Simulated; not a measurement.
# F6Cl4Y2O2, r2SCAN: a self-consistent calculation at fixed positions

Program: an electronic-structure code (development build), plane waves with its own PAW datasets. The cell is a stack of two films. It was generated, and needn't be a real material.

## Input

Lengths are in Å, energies in eV and positions fractional. Keys for the starting density, mixing and convergence are left out.

```yaml
crystal:
  lattice:
    - [4.232398, 0.022077, 0.058129]
    - [0.034701, 6.5096, 0.174712]
    - [0.121319, 0.231983, 8.979348]
  atoms:
    - { symbol: F, position: [0.152769, 0.339687, 0.122806] }
    - { symbol: F, position: [0.50489, 0.83605, 0.027] }
    - { symbol: F, position: [0.570849, 0.052663, 0.352777] }
    - { symbol: F, position: [0.731509, 0.600182, 0.324798] }
    - { symbol: F, position: [0.975945, 0.989426, 0.211961] }
    - { symbol: F, position: [0.322666, 0.479284, 0.456264] }
    - { symbol: Cl, position: [0.846149, 0.219762, 0.251238] }
    - { symbol: Cl, position: [0.454968, 0.71715, 0.43336] }
    - { symbol: "Y", position: [0.324148, 0.143458, 0.820588] }
    - { symbol: "Y", position: [0.816604, 0.508694, 0.633485] }
    - { symbol: O, position: [0.349657, 0.315064, 0.63765] }
    - { symbol: O, position: [0.852657, 0.299049, 0.852236] }
    - { symbol: Cl, position: [0.323886, 0.692849, 0.85116] }
    - { symbol: Cl, position: [0.901631, 0.952335, 0.618775] }
kpoints:
  mp_grid: { grid: [4, 3, 2], shift: [0.0, 0.0, 0.5] }
magnetization:
  spin_polarized: false
scf:
  occupations: { method: cold, width: 0.0643 }
  lower_state_search: "off"
hamiltonian:
  pseudopotentials: { kind: paw }
  xc: r2scan
basis:
  ecutwfc: 500
```

## Result

- Free energy: -18043.6644 eV per cell, -1288.8332 eV per atom (its zero depends on the PAW datasets)
- Energy extrapolated to zero smearing: -18043.6682 eV per cell
- Valence electrons: 104
- k-points at the start of the run: 12
- Spin: not polarised

Electrons near each atom are the smooth valence density's integral over a sphere (radii in Å: F 0.96, Cl 1.28, Y 1.40, O 0.95). The spheres may overlap, only waves up to 11 Å⁻¹ are summed, and the values aren't ionic charges.

| Atom | Electrons |
|---|---|
| F 1 | 6.61 |
| F 2 | 6.57 |
| F 3 | 6.67 |
| F 4 | 6.72 |
| F 5 | 6.69 |
| F 6 | 6.79 |
| Cl 7 | 6.60 |
| Cl 8 | 6.84 |
| Y 9 | 9.04 |
| Y 10 | 8.68 |
| O 11 | 5.75 |
| O 12 | 5.60 |
| Cl 13 | 6.11 |
| Cl 14 | 6.23 |

Long-wave Fourier components of the smooth valence density, as its integral over the cell times exp(-iG·r), in electrons:

| h k l | d, Å | Re | Im |
|---|---|---|---|
| 0 0 1 | 8.967 | -9.74 | 0.16 |
| 0 1 0 | 6.503 | -2.86 | -8.31 |
| 0 1 1 | 5.401 | 15.2 | -9.65 |
| 0 1 -1 | 5.138 | 6.25 | 2.19 |
| 0 0 2 | 4.484 | -9.99 | 4.57 |
| 1 0 0 | 4.231 | -5.89 | 0.33 |
| 1 0 1 | 3.867 | 13.1 | -8.42 |
| 1 0 -1 | 3.788 | -3.76 | -4.93 |
| 0 1 2 | 3.785 | -12.6 | 14.9 |
| 0 1 -2 | 3.604 | -2.72 | 11.5 |
| 1 1 0 | 3.562 | -4.83 | -8.08 |
| 1 -1 0 | 3.531 | 5.26 | 12.6 |
| 1 1 1 | 3.370 | -1.72 | -13.2 |
| 1 -1 -1 | 3.292 | -20.8 | 8.54 |

This state isn't known to be the ground state.
